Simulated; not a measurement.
# Ti2Pb2O6, r2SCAN: a self-consistent calculation at fixed positions

Program: an electronic-structure code (development build), plane waves with its own PAW datasets. The cell matches entry 1525905 of the Crystallography Open Database, at 1.010 times its volume per atom.

## Input

Lengths are in Å, energies in eV and positions fractional. Keys for the starting density, mixing and convergence are left out.

```yaml
crystal:
  lattice:
    - [7.82563746, 0.0, 0.0]
    - [0.0, 3.91281873, 0.0]
    - [0.0, 0.0, 4.1643244]
  atoms:
    - { symbol: Ti, position: [0.0, 0.0, 0.0337] }
    - { symbol: Ti, position: [0.5, 0.0, 0.0337] }
    - { symbol: Pb, position: [0.25, 0.5, 0.5] }
    - { symbol: Pb, position: [0.75, 0.5, 0.5] }
    - { symbol: O, position: [0.0, 0.0, 0.6088] }
    - { symbol: O, position: [0.5, 0.0, 0.6088] }
    - { symbol: O, position: [0.25, 0.0, 0.1123] }
    - { symbol: O, position: [0.75, 0.0, 0.1123] }
    - { symbol: O, position: [0.0, 0.5, 0.1123] }
    - { symbol: O, position: [0.5, 0.5, 0.1123] }
kpoints:
  mp_grid: { grid: [3, 5, 4], shift: [0.0, 0.0, 0.0] }
magnetization:
  spin_polarized: true
scf:
  occupations: { method: fermi_dirac }
hamiltonian:
  pseudopotentials: { kind: paw }
  xc: r2scan
basis:
  ecutwfc: 500
```

## Result

- Free energy: -32271.7667 eV per cell, -3227.1767 eV per atom (its zero depends on the PAW datasets)
- Energy extrapolated to zero smearing: -32271.7667 eV per cell
- Valence electrons: 88
- k-points at the start of the run: 18
- Spin: collinear, with every site's spin moment under 0.01 μB

Electrons near each atom are the smooth valence density's integral over a sphere (radii in Å: Ti 1.40, Pb 1.40, O 0.95). The spheres may overlap, only waves up to 11 Å⁻¹ are summed, and the values aren't ionic charges.

| Atom | Electrons |
|---|---|
| Ti 1 | 11.95 |
| Ti 2 | 11.95 |
| Pb 3 | 11.81 |
| Pb 4 | 11.81 |
| O 5 | 5.73 |
| O 6 | 5.73 |
| O 7 | 5.74 |
| O 8 | 5.74 |
| O 9 | 5.74 |
| O 10 | 5.74 |

Long-wave Fourier components of the smooth valence density, as its integral over the cell times exp(-iG·r), in electrons:

| h k l | d, Å | Re | Im |
|---|---|---|---|
| 0 0 1 | 4.164 | 5.71 | -10.5 |
| 0 1 0 | 3.913 | 8.65 | 0.00 |
| 2 0 0 | 3.913 | 8.65 | 0.00 |
| 0 1 1 | 2.852 | 20.8 | 2.62 |
| 0 1 -1 | 2.852 | 20.8 | -2.62 |
| 2 0 1 | 2.852 | 20.8 | 2.62 |
| 2 0 -1 | 2.852 | 20.8 | -2.62 |
| 2 1 0 | 2.767 | 18.4 | 0.00 |
| 2 -1 0 | 2.767 | 18.4 | 0.00 |
| 2 1 1 | 2.304 | -16.5 | 11.8 |
| 2 1 -1 | 2.304 | -16.5 | -11.8 |
| 2 -1 1 | 2.304 | -16.5 | 11.8 |
| 2 -1 -1 | 2.304 | -16.5 | -11.8 |
| 0 0 2 | 2.082 | 21.6 | -23.3 |

This state isn't known to be the ground state.
